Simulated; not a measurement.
# K2OsBr6, PBE: a self-consistent calculation at fixed positions

Program: an electronic-structure code (development build), plane waves with its own PAW datasets. The cell matches entry 1011312 of the Crystallography Open Database, at 1.047 times its volume per atom.

## Input

Lengths are in Å, energies in eV and positions fractional. Keys for the starting density, mixing and convergence are left out.

```yaml
crystal:
  lattice:
    - [0.0, 5.229743, 5.229743]
    - [5.229743, 0.0, 5.229743]
    - [5.229743, 5.229743, 0.0]
  atoms:
    - { symbol: K, position: [0.25, 0.25, 0.25] }
    - { symbol: K, position: [0.75, 0.75, 0.75] }
    - { symbol: Os, position: [0.0, 0.0, 0.0] }
    - { symbol: Br, position: [0.756, 0.244, 0.244] }
    - { symbol: Br, position: [0.244, 0.756, 0.244] }
    - { symbol: Br, position: [0.244, 0.756, 0.756] }
    - { symbol: Br, position: [0.756, 0.244, 0.756] }
    - { symbol: Br, position: [0.244, 0.244, 0.756] }
    - { symbol: Br, position: [0.756, 0.756, 0.244] }
kpoints:
  mp_grid: { grid: [3, 3, 3], shift: [0.0, 0.0, 0.0] }
magnetization:
  spin_polarized: false
scf:
  occupations: { method: fermi_dirac }
  lower_state_search: "off"
hamiltonian:
  pseudopotentials: { kind: paw }
  xc: pbe
basis:
  ecutwfc: 420
```

## Result

- Free energy: -31167.0332 eV per cell, -3463.0037 eV per atom (its zero depends on the PAW datasets)
- Energy extrapolated to zero smearing: -31166.8980 eV per cell
- Valence electrons: 76
- k-points at the start of the run: 4
- Spin: not polarised

Electrons near each atom are the smooth valence density's integral over a sphere (radii in Å: K 1.40, Os 1.40, Br 1.40). The spheres may overlap, only waves up to 11 Å⁻¹ are summed, and the values aren't ionic charges.

| Atom | Electrons |
|---|---|
| K 1 | 7.78 |
| K 2 | 7.78 |
| Os 3 | 14.57 |
| Br 4 | 6.07 |
| Br 5 | 6.07 |
| Br 6 | 6.07 |
| Br 7 | 6.07 |
| Br 8 | 6.07 |
| Br 9 | 6.07 |

Long-wave Fourier components of the smooth valence density, as its integral over the cell times exp(-iG·r), in electrons:

| h k l | d, Å | Re | Im |
|---|---|---|---|
| 0 0 1 | 6.039 | 14.9 | 0.00 |
| 0 1 0 | 6.039 | 14.9 | 0.00 |
| 1 0 0 | 6.039 | 14.9 | 0.00 |
| 1 1 1 | 6.039 | 14.9 | 0.00 |
| 0 1 1 | 5.230 | 9.35 | 0.00 |
| 1 0 1 | 5.230 | 9.35 | 0.00 |
| 1 1 0 | 5.230 | 9.35 | 0.00 |
| 1 2 1 | 3.698 | 14.6 | 0.00 |
| 2 1 1 | 3.698 | 14.6 | 0.00 |
| 0 1 -1 | 3.698 | 14.6 | 0.00 |
| 1 0 -1 | 3.698 | 14.6 | 0.00 |
| 1 1 2 | 3.698 | 14.6 | 0.00 |
| 1 -1 0 | 3.698 | 14.6 | 0.00 |
| 0 1 2 | 3.154 | 9.20 | 0.00 |

This state isn't known to be the ground state.
